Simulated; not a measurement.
# CsTlCl3, a composed functional: a self-consistent calculation at fixed positions

Program: an electronic-structure code (development build), plane waves with its own PAW datasets. The cell is a known structure type with other elements put in, at an estimated volume. It was generated, and needn't be a real material.

## Input

Lengths are in Å, energies in eV and positions fractional. Keys for the starting density, mixing and convergence are left out.

```yaml
crystal:
  lattice:
    - [5.516797, 0.0, 0.0]
    - [0.0, 5.516797, 0.0]
    - [0.0, 0.0, 5.516797]
  atoms:
    - { symbol: Cs, position: [0.0, 0.0, 0.0] }
    - { symbol: Tl, position: [0.5, 0.5, 0.5] }
    - { symbol: Cl, position: [0.0, 0.5, 0.5] }
    - { symbol: Cl, position: [0.5, 0.0, 0.5] }
    - { symbol: Cl, position: [0.5, 0.5, 0.0] }
kpoints:
  mp_grid: { grid: [3, 3, 3], shift: [0.0, 0.0, 0.0] }
magnetization:
  spin_polarized: false
scf:
  occupations: { method: gaussian, width: 0.0146 }
  lower_state_search: "off"
hamiltonian:
  pseudopotentials: { kind: paw }
  xc: { exchange: { rpbe: 0.9, pbe: 0.1 }, correlation: lda }
basis:
  ecutwfc: 420
```

## Result

- Free energy: -20606.1924 eV per cell, -4121.2385 eV per atom (its zero depends on the PAW datasets)
- Energy extrapolated to zero smearing: -20606.1906 eV per cell
- Valence electrons: 43
- k-points at the start of the run: 4
- Spin: not polarised

Electrons near each atom are the smooth valence density's integral over a sphere (radii in Å: Cs 1.40, Tl 1.40, Cl 1.28). The spheres may overlap, only waves up to 11 Å⁻¹ are summed, and the values aren't ionic charges.

| Atom | Electrons |
|---|---|
| Cs 1 | 6.69 |
| Tl 2 | 11.16 |
| Cl 3 | 6.23 |
| Cl 4 | 6.23 |
| Cl 5 | 6.23 |

Long-wave Fourier components of the smooth valence density, as the integral over the cell of the density times exp(-iG·r), in electrons:

| h k l | d, Å | Re | Im |
|---|---|---|---|
| 0 0 1 | 5.517 | -10.0 | 0.00 |
| 0 1 0 | 5.517 | -10.0 | 0.00 |
| 1 0 0 | 5.517 | -10.0 | 0.00 |
| 0 1 1 | 3.901 | 8.36 | 0.00 |
| 0 1 -1 | 3.901 | 8.36 | 0.00 |
| 1 0 1 | 3.901 | 8.36 | 0.00 |
| 1 0 -1 | 3.901 | 8.36 | 0.00 |
| 1 1 0 | 3.901 | 8.36 | 0.00 |
| 1 -1 0 | 3.901 | 8.36 | 0.00 |
| 1 1 1 | 3.185 | 7.61 | 0.00 |
| 1 1 -1 | 3.185 | 7.61 | 0.00 |
| 1 -1 1 | 3.185 | 7.61 | 0.00 |
| 1 -1 -1 | 3.185 | 7.61 | 0.00 |
| 0 0 2 | 2.758 | 18.2 | 0.00 |

This state isn't known to be the ground state.
